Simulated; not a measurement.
# Zr4Ag8, LDA with spin-orbit coupling: a self-consistent calculation at fixed positions

Program: an electronic-structure code (development build), plane waves with its own PAW datasets. The cell is a known structure type with other elements put in, then strained and with its atoms displaced. It was generated, and needn't be a real material.

## Input

Lengths are in Å, energies in eV and positions fractional. Keys for the starting density, mixing and convergence are left out.

```yaml
crystal:
  lattice:
    - [5.485337, -0.004679, 0.008014]
    - [-2.746721, 4.847112, -0.022342]
    - [0.013089, -0.03458, 9.159705]
  atoms:
    - { symbol: Zr, position: [0.351737, 0.686877, 0.041664] }
    - { symbol: Zr, position: [0.652148, 0.345337, 0.570815] }
    - { symbol: Zr, position: [0.40536, 0.721754, 0.46629] }
    - { symbol: Zr, position: [0.644934, 0.29283, 0.961566] }
    - { symbol: Ag, position: [0.881107, 0.687343, 0.230679] }
    - { symbol: Ag, position: [0.171519, 0.857357, 0.734281] }
    - { symbol: Ag, position: [0.3546, 0.162951, 0.236023] }
    - { symbol: Ag, position: [0.116661, 0.354387, 0.764852] }
    - { symbol: Ag, position: [0.820942, 0.125083, 0.247683] }
    - { symbol: Ag, position: [0.640772, 0.824241, 0.754487] }
    - { symbol: Ag, position: [0.973859, 0.94889, 0.015594] }
    - { symbol: Ag, position: [0.991731, 0.037403, 0.508027] }
kpoints:
  mp_grid: { grid: [4, 4, 2], shift: [0.5, 0.5, 0.5] }
magnetization:
  noncollinear: true
  spin_orbit: true
scf:
  occupations: { method: fermi_dirac }
hamiltonian:
  pseudopotentials: { kind: paw_fr }
  xc: lda
basis:
  ecutwfc: 420
```

## Result

- Free energy: -75994.0294 eV per cell, -6332.8358 eV per atom (its zero depends on the PAW datasets)
- Energy extrapolated to zero smearing: -75993.7989 eV per cell
- Valence electrons: 200
- k-points at the start of the run: 16
- Spin: spinor wavefunctions, with every site's spin moment under 0.01 μB

Electrons near each atom are the smooth valence density's integral over a sphere (radii in Å: Zr 1.40, Ag 1.40). The spheres may overlap, only waves up to 11 Å⁻¹ are summed, and the values aren't ionic charges.

| Atom | Electrons |
|---|---|
| Zr 1 | 9.87 |
| Zr 2 | 9.80 |
| Zr 3 | 9.86 |
| Zr 4 | 9.86 |
| Ag 5 | 18.31 |
| Ag 6 | 18.21 |
| Ag 7 | 18.20 |
| Ag 8 | 18.18 |
| Ag 9 | 18.24 |
| Ag 10 | 18.23 |
| Ag 11 | 18.35 |
| Ag 12 | 18.19 |

Long-wave Fourier components of the smooth valence density, as its integral over the cell times exp(-iG·r), in electrons:

| h k l | d, Å | Re | Im |
|---|---|---|---|
| 0 0 1 | 9.159 | 5.02 | 1.38 |
| 0 1 0 | 4.845 | 39.7 | 6.25 |
| 1 -1 0 | 4.777 | 22.2 | 3.33 |
| 1 0 0 | 4.770 | 27.1 | 5.83 |
| 0 0 2 | 4.580 | -34.0 | -14.4 |
| 0 1 -1 | 4.296 | 12.9 | 12.7 |
| 0 1 1 | 4.269 | -15.9 | -3.15 |
| 1 -1 1 | 4.246 | -22.3 | -11.8 |
| 1 0 -1 | 4.233 | -15.3 | 2.05 |
| 1 0 1 | 4.229 | 18.9 | 0.37 |
| 1 -1 -1 | 4.225 | 20.9 | -0.69 |
| 0 1 -2 | 3.341 | -2.77 | 4.24 |
| 1 -1 2 | 3.316 | -2.81 | -1.43 |
| 0 1 2 | 3.316 | 4.71 | -3.95 |

This state isn't known to be the ground state.
